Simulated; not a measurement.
# Si4Tl2Ag2, PBE: a self-consistent calculation at fixed positions

Program: an electronic-structure code (development build), plane waves with its own PAW datasets. The cell is a known structure type with other elements put in, then strained and with its atoms displaced. It was generated, and needn't be a real material.

## Input

Lengths are in Å, energies in eV and positions fractional. Keys for the starting density, mixing and convergence are left out.

```yaml
crystal:
  lattice:
    - [0.060364, 5.662741, -0.145862]
    - [5.343953, 0.060364, -0.118694]
    - [2.820193, 3.006604, -5.644173]
  atoms:
    - { symbol: Si, position: [0.373436, 0.296446, 0.738085] }
    - { symbol: Si, position: [0.665064, 0.209241, 0.211471] }
    - { symbol: Si, position: [0.83671, 0.9066, 0.740625] }
    - { symbol: Si, position: [0.099342, 0.619652, 0.231676] }
    - { symbol: Tl, position: [0.525064, 0.523305, 0.987159] }
    - { symbol: Tl, position: [0.254493, 0.723529, 0.512826] }
    - { symbol: Ag, position: [0.025637, 0.004516, 0.951111] }
    - { symbol: Ag, position: [0.758903, 0.284447, 0.528389] }
kpoints:
  mp_grid: { grid: [4, 4, 3], shift: [0.0, 0.0, 0.0] }
magnetization:
  spin_polarized: false
scf:
  occupations: { method: fermi_dirac }
  lower_state_search: "off"
hamiltonian:
  pseudopotentials: { kind: paw }
  xc: pbe
basis:
  ecutwfc: 420
```

## Result

- Free energy: -40600.5337 eV per cell, -5075.0667 eV per atom (its zero depends on the PAW datasets)
- Energy extrapolated to zero smearing: -40600.4636 eV per cell
- Valence electrons: 80
- k-points at the start of the run: 26
- Spin: not polarised

Electrons near each atom are the smooth valence density's integral over a sphere (radii in Å: Si 1.40, Tl 1.40, Ag 1.40). The spheres may overlap, only waves up to 11 Å⁻¹ are summed, and the values aren't ionic charges.

| Atom | Electrons |
|---|---|
| Si 1 | 4.60 |
| Si 2 | 3.43 |
| Si 3 | 4.14 |
| Si 4 | 3.74 |
| Tl 5 | 11.95 |
| Tl 6 | 11.47 |
| Ag 7 | 18.61 |
| Ag 8 | 18.90 |

Long-wave Fourier components of the smooth valence density, as its integral over the cell times exp(-iG·r), in electrons:

| h k l | d, Å | Re | Im |
|---|---|---|---|
| 0 0 1 | 5.503 | 0.08 | 9.77 |
| 1 0 1 | 5.139 | 3.51 | -3.48 |
| 1 0 0 | 4.929 | 6.94 | 6.04 |
| 0 1 1 | 4.887 | 12.7 | 12.2 |
| 0 1 0 | 4.725 | 1.35 | -6.48 |
| 1 1 1 | 3.922 | 1.10 | 4.08 |
| 1 -1 0 | 3.844 | -0.02 | -3.48 |
| 1 1 2 | 3.300 | 39.3 | -8.56 |
| 1 -1 1 | 3.157 | 39.0 | 4.88 |
| 1 0 2 | 3.152 | 8.37 | 10.2 |
| 1 -1 -1 | 3.145 | 38.2 | -7.21 |
| 1 1 0 | 3.097 | 38.7 | -3.00 |
| 0 1 2 | 3.086 | -3.98 | 4.02 |
| 1 0 -1 | 3.008 | 5.62 | -8.96 |

This state isn't known to be the ground state.
